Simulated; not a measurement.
# Zn2As8, r2SCAN: a self-consistent calculation at fixed positions

Program: an electronic-structure code (development build), plane waves with its own PAW datasets. The cell is a known structure type with other elements put in, at an estimated volume. It was generated, and needn't be a real material.

## Input

Lengths are in Å, energies in eV and positions fractional. Keys for the starting density, mixing and convergence are left out.

```yaml
crystal:
  lattice:
    - [5.442917, 0.0, 0.0]
    - [0.0, 5.360292, 0.0]
    - [1.301663, 0.0, 7.803522]
  atoms:
    - { symbol: Zn, position: [0.0, 0.0, 0.0] }
    - { symbol: Zn, position: [0.0, 0.5, 0.5] }
    - { symbol: As, position: [0.259, 0.295, 0.75] }
    - { symbol: As, position: [0.741, 0.795, 0.75] }
    - { symbol: As, position: [0.741, 0.705, 0.25] }
    - { symbol: As, position: [0.259, 0.205, 0.25] }
    - { symbol: As, position: [0.398, 0.897, 0.403] }
    - { symbol: As, position: [0.602, 0.397, 0.097] }
    - { symbol: As, position: [0.602, 0.103, 0.597] }
    - { symbol: As, position: [0.398, 0.603, 0.903] }
kpoints:
  mp_grid: { grid: [4, 4, 3], shift: [0.5, 0.5, 0.0] }
magnetization:
  spin_polarized: false
scf:
  occupations: { method: gaussian, width: 0.0236 }
  lower_state_search: "off"
hamiltonian:
  pseudopotentials: { kind: paw }
  xc: r2scan
basis:
  ecutwfc: 500
```

## Result

- Free energy: -45566.7593 eV per cell, -4556.6759 eV per atom (its zero depends on the PAW datasets)
- Energy extrapolated to zero smearing: -45566.7593 eV per cell
- Valence electrons: 144
- k-points at the start of the run: 12
- Spin: not polarised

Electrons near each atom are the smooth valence density's integral over a sphere (radii in Å: Zn 1.40, As 1.40). The spheres may overlap, only waves up to 11 Å⁻¹ are summed, and the values aren't ionic charges.

| Atom | Electrons |
|---|---|
| Zn 1 | 10.93 |
| Zn 2 | 10.93 |
| As 3 | 14.31 |
| As 4 | 14.31 |
| As 5 | 14.31 |
| As 6 | 14.31 |
| As 7 | 14.44 |
| As 8 | 14.44 |
| As 9 | 14.44 |
| As 10 | 14.44 |

Long-wave Fourier components of the smooth valence density, as its integral over the cell times exp(-iG·r), in electrons:

| h k l | d, Å | Re | Im |
|---|---|---|---|
| 1 0 0 | 5.369 | -23.4 | 0.00 |
| 0 1 1 | 4.418 | -11.9 | 0.00 |
| 0 1 -1 | 4.418 | -11.9 | 0.00 |
| 0 0 2 | 3.902 | -11.5 | 0.00 |
| 1 1 0 | 3.793 | -27.4 | 0.00 |
| 1 -1 0 | 3.793 | 27.4 | 0.00 |
| 1 1 1 | 3.579 | 17.1 | 0.00 |
| 1 -1 1 | 3.579 | 17.1 | 0.00 |
| 1 0 2 | 3.437 | 32.8 | 0.00 |
| 1 1 -1 | 3.266 | 63.1 | 0.00 |
| 1 -1 -1 | 3.266 | 63.1 | 0.00 |
| 0 1 2 | 3.155 | -23.4 | 0.00 |
| 0 1 -2 | 3.155 | 23.4 | 0.00 |
| 1 0 -2 | 2.935 | -14.5 | 0.00 |

This state isn't known to be the ground state.
